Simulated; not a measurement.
# Li3TbBi, PBE: a self-consistent calculation at fixed positions

Program: an electronic-structure code (development build), plane waves with its own PAW datasets. The cell is a crystal's, with a point defect. It was generated, and needn't be a real material.

## Input

Lengths are in Å, energies in eV and positions fractional. Keys for the starting density, mixing and convergence are left out.

```yaml
crystal:
  lattice:
    - [4.700839, -0.021709, 0.00714]
    - [-2.36922, 4.097566, -0.013397]
    - [0.011304, -0.017965, 7.381531]
  atoms:
    - { symbol: Li, position: [0.362749, 0.679957, 0.652777] }
    - { symbol: Li, position: [0.681961, 0.332712, 0.345019] }
    - { symbol: Li, position: [0.011963, 0.998351, 0.491654] }
    - { symbol: Tb, position: [0.032113, 0.011468, 0.98223] }
    - { symbol: Bi, position: [0.341186, 0.694213, 0.231238] }
kpoints:
  mp_grid: { grid: [5, 5, 3], shift: [0.0, 0.0, 0.0] }
magnetization:
  spin_polarized: false
scf:
  occupations: { method: fermi_dirac }
  lower_state_search: "off"
hamiltonian:
  pseudopotentials: { kind: paw }
  xc: pbe
basis:
  ecutwfc: 420
```

## Result

- Free energy: -22950.8346 eV per cell, -4590.1669 eV per atom (its zero depends on the PAW datasets)
- Energy extrapolated to zero smearing: -22950.3696 eV per cell
- Valence electrons: 43
- k-points at the start of the run: 38
- Spin: not polarised

Electrons near each atom are the smooth valence density's integral over a sphere (radii in Å: Li 1.40, Tb 1.40, Bi 1.40). The spheres may overlap, only waves up to 11 Å⁻¹ are summed, and the values aren't ionic charges.

| Atom | Electrons |
|---|---|
| Li 1 | 2.43 |
| Li 2 | 2.65 |
| Li 3 | 2.47 |
| Tb 4 | 16.78 |
| Bi 5 | 13.00 |

Long-wave Fourier components of the smooth valence density, as its integral over the cell times exp(-iG·r), in electrons:

| h k l | d, Å | Re | Im |
|---|---|---|---|
| 0 0 1 | 7.381 | 12.9 | -11.5 |
| 1 -1 0 | 4.091 | 7.62 | 6.48 |
| 0 1 0 | 4.087 | 10.6 | 8.83 |
| 1 0 0 | 4.059 | 7.94 | -11.3 |
| 0 0 2 | 3.691 | 4.06 | 0.77 |
| 1 -1 1 | 3.586 | 16.3 | 6.57 |
| 0 1 -1 | 3.583 | 5.67 | -4.60 |
| 1 -1 -1 | 3.571 | 6.56 | -7.98 |
| 0 1 1 | 3.568 | 17.6 | 4.72 |
| 1 0 1 | 3.557 | 6.51 | 2.40 |
| 1 0 -1 | 3.556 | 16.2 | -9.56 |
| 1 -1 2 | 2.747 | 21.5 | -3.64 |
| 0 1 -2 | 2.746 | 10.7 | -10.2 |
| 1 -1 -2 | 2.733 | 12.6 | -10.2 |

This state isn't known to be the ground state.
